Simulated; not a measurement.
# Pd2NdSi2, r2SCAN +U: a self-consistent calculation at fixed positions

Program: an electronic-structure code (development build), plane waves with its own PAW datasets. The cell is strained, with displaced atoms. It was generated, and needn't be a real material.

## Input

Lengths are in Å, energies in eV and positions fractional. Keys for the starting density, mixing and convergence are left out.

```yaml
crystal:
  lattice:
    - [-0.003492, 4.187448, -0.008722]
    - [4.210698, -0.003492, -0.002223]
    - [2.106218, 2.102241, -5.008492]
  atoms:
    - { symbol: Pd, position: [0.746005, 0.276503, 0.496291], spin: 1.0 }
    - { symbol: Pd, position: [0.212392, 0.7588, 0.483344], spin: -1.0 }
    - { symbol: Nd, position: [0.937657, 0.996776, 0.001833], spin: 3.0 }
    - { symbol: Si, position: [0.34367, 0.350971, 0.263371] }
    - { symbol: Si, position: [0.628294, 0.617973, 0.785207] }
kpoints:
  mp_grid: { grid: [5, 5, 4], shift: [0.5, 0.5, 0.5] }
magnetization:
  spin_polarized: true
scf:
  occupations: { method: fermi_dirac, width: 0.038 }
hamiltonian:
  pseudopotentials: { kind: paw }
  xc: r2scan
  hubbard:
    projectors: all-electron-ortho-atomic
    sites:
      - { species: Nd, l: f, u_eff: 4.1 }
      - { species: Pd, l: d, u_eff: 0.9 }
basis:
  ecutwfc: 500
```

## Result

- Free energy: -22598.2015 eV per cell, -4519.6403 eV per atom (its zero depends on the PAW datasets)
- Energy extrapolated to zero smearing: -22598.1938 eV per cell
- Valence electrons: 58
- k-points at the start of the run: 50
- Spin: collinear
- Total spin moment of the cell: about 3.2 μB

Electrons near each atom are the smooth valence density's integral over a sphere (radii in Å: Pd 1.40, Nd 1.40, Si 1.40). The spheres may overlap, only waves up to 11 Å⁻¹ are summed, and the values aren't ionic charges. The spin moments are the program's own, from other spheres that don't overlap.

| Atom | Electrons | Spin moment, μB |
|---|---|---|
| Pd 1 | 17.60 | 0.02 |
| Pd 2 | 17.64 | 0.02 |
| Nd 3 | 11.46 | 3.03 |
| Si 4 | 3.84 | 0.00 |
| Si 5 | 3.59 | 0.00 |

Long-wave Fourier components of the smooth valence density, as its integral over the cell times exp(-iG·r), in electrons:

| h k l | d, Å | Re | Im |
|---|---|---|---|
| 0 0 1 | 5.003 | -19.8 | -2.14 |
| 0 1 1 | 3.882 | 8.17 | 0.12 |
| 0 1 0 | 3.880 | 4.46 | 0.10 |
| 1 0 1 | 3.869 | 0.82 | 2.59 |
| 1 0 0 | 3.857 | 8.36 | 3.44 |
| 1 -1 0 | 2.972 | -14.5 | -3.30 |
| 1 1 1 | 2.967 | -14.8 | 0.64 |
| 0 1 2 | 2.616 | 3.17 | -0.20 |
| 1 0 2 | 2.614 | 9.27 | 2.77 |
| 0 1 -1 | 2.613 | 6.45 | 0.34 |
| 1 0 -1 | 2.604 | 4.42 | 2.21 |
| 1 -1 1 | 2.557 | 24.1 | 7.82 |
| 1 1 2 | 2.556 | 24.5 | 4.74 |
| 1 -1 -1 | 2.553 | 24.6 | 5.48 |

This state isn't known to be the ground state. An open f shell has many self-consistent states, and a run often ends in a higher one.
